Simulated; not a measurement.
# B6Bi2O12, PBE: a self-consistent calculation at fixed positions

Program: an electronic-structure code (development build), plane waves with its own PAW datasets. The cell is a slab in vacuum. It was generated, and needn't be a real material.

## Input

Lengths are in Å, energies in eV and positions fractional. Keys for the starting density, mixing and convergence are left out.

```yaml
crystal:
  lattice:
    - [6.709194, 0.0, 0.0]
    - [2.83925, -10.936366, 0.0]
    - [0.0, 0.0, 15.518932]
  atoms:
    - { symbol: B, position: [0.520889, 0.378932, 0.095408] }
    - { symbol: B, position: [0.531837, 0.011353, 0.203032] }
    - { symbol: B, position: [0.310477, 0.237398, 0.01788] }
    - { symbol: B, position: [0.327011, 0.871041, 0.127089] }
    - { symbol: B, position: [0.700295, 0.553203, 0.073346] }
    - { symbol: B, position: [0.730233, 0.185843, 0.179657] }
    - { symbol: Bi, position: [0.012, 0.715229, 0.081111] }
    - { symbol: Bi, position: [0.032537, 0.350907, 0.187571] }
    - { symbol: O, position: [0.455503, 0.301946, 0.026465] }
    - { symbol: O, position: [0.472732, 0.937577, 0.133446] }
    - { symbol: O, position: [0.560877, 0.489902, 0.056339] }
    - { symbol: O, position: [0.579838, 0.121099, 0.1606] }
    - { symbol: O, position: [0.134616, 0.246276, 0.074112] }
    - { symbol: O, position: [0.152032, 0.881077, 0.177712] }
    - { symbol: O, position: [0.87903, 0.87834, 0.012494] }
    - { symbol: O, position: [0.896037, 0.506421, 0.116401] }
    - { symbol: O, position: [0.682609, 0.669802, 0.035289] }
    - { symbol: O, position: [0.706407, 0.302114, 0.139486] }
    - { symbol: O, position: [0.319993, 0.786901, 0.054482] }
    - { symbol: O, position: [0.344974, 0.414161, 0.160214] }
kpoints:
  mp_grid: { grid: [3, 2, 1], shift: [0.5, 0.5, 0.0] }
magnetization:
  spin_polarized: false
scf:
  occupations: { method: fermi_dirac }
  lower_state_search: "off"
hamiltonian:
  pseudopotentials: { kind: paw }
  xc: pbe
basis:
  ecutwfc: 420
```

## Result

- Free energy: -32529.5033 eV per cell, -1626.4752 eV per atom (its zero depends on the PAW datasets)
- Energy extrapolated to zero smearing: -32529.2705 eV per cell
- Valence electrons: 120
- k-points at the start of the run: 3
- Spin: not polarised

Electrons near each atom are the smooth valence density's integral over a sphere (radii in Å: B 1.15, Bi 1.40, O 0.95). The spheres may overlap, only waves up to 11 Å⁻¹ are summed, and the values aren't ionic charges.

| Atom | Electrons |
|---|---|
| B 1 | 4.57 |
| B 2 | 3.25 |
| B 3 | 3.82 |
| B 4 | 4.81 |
| B 5 | 5.00 |
| B 6 | 3.76 |
| Bi 7 | 12.56 |
| Bi 8 | 12.69 |
| O 9 | 5.88 |
| O 10 | 5.87 |
| O 11 | 5.98 |
| O 12 | 5.81 |
| O 13 | 5.72 |
| O 14 | 5.65 |
| O 15 | 5.35 |
| O 16 | 5.79 |
| O 17 | 5.64 |
| O 18 | 5.89 |
| O 19 | 5.56 |
| O 20 | 5.63 |

Long-wave Fourier components of the smooth valence density, as the integral over the cell of the density times exp(-iG·r), in electrons:

| h k l | d, Å | Re | Im |
|---|---|---|---|
| 0 0 1 | 15.519 | 85.5 | -68.8 |
| 0 1 0 | 10.936 | -13.5 | -4.71 |
| 0 1 1 | 8.940 | -22.4 | 10.5 |
| 0 1 -1 | 8.940 | -1.10 | -2.53 |
| 0 0 2 | 7.760 | 18.1 | -80.9 |
| 1 0 0 | 6.494 | 2.00 | -0.77 |
| 0 1 2 | 6.328 | -11.6 | 28.8 |
| 0 1 -2 | 6.328 | -2.28 | 6.96 |
| 1 1 0 | 6.325 | -7.19 | 4.22 |
| 1 0 1 | 5.991 | -4.05 | -2.67 |
| 1 0 -1 | 5.991 | 1.73 | 5.25 |
| 1 1 1 | 5.857 | -4.47 | 11.0 |
| 1 1 -1 | 5.857 | -2.18 | -0.42 |
| 0 2 0 | 5.468 | -17.4 | 26.2 |

This state isn't known to be the ground state.
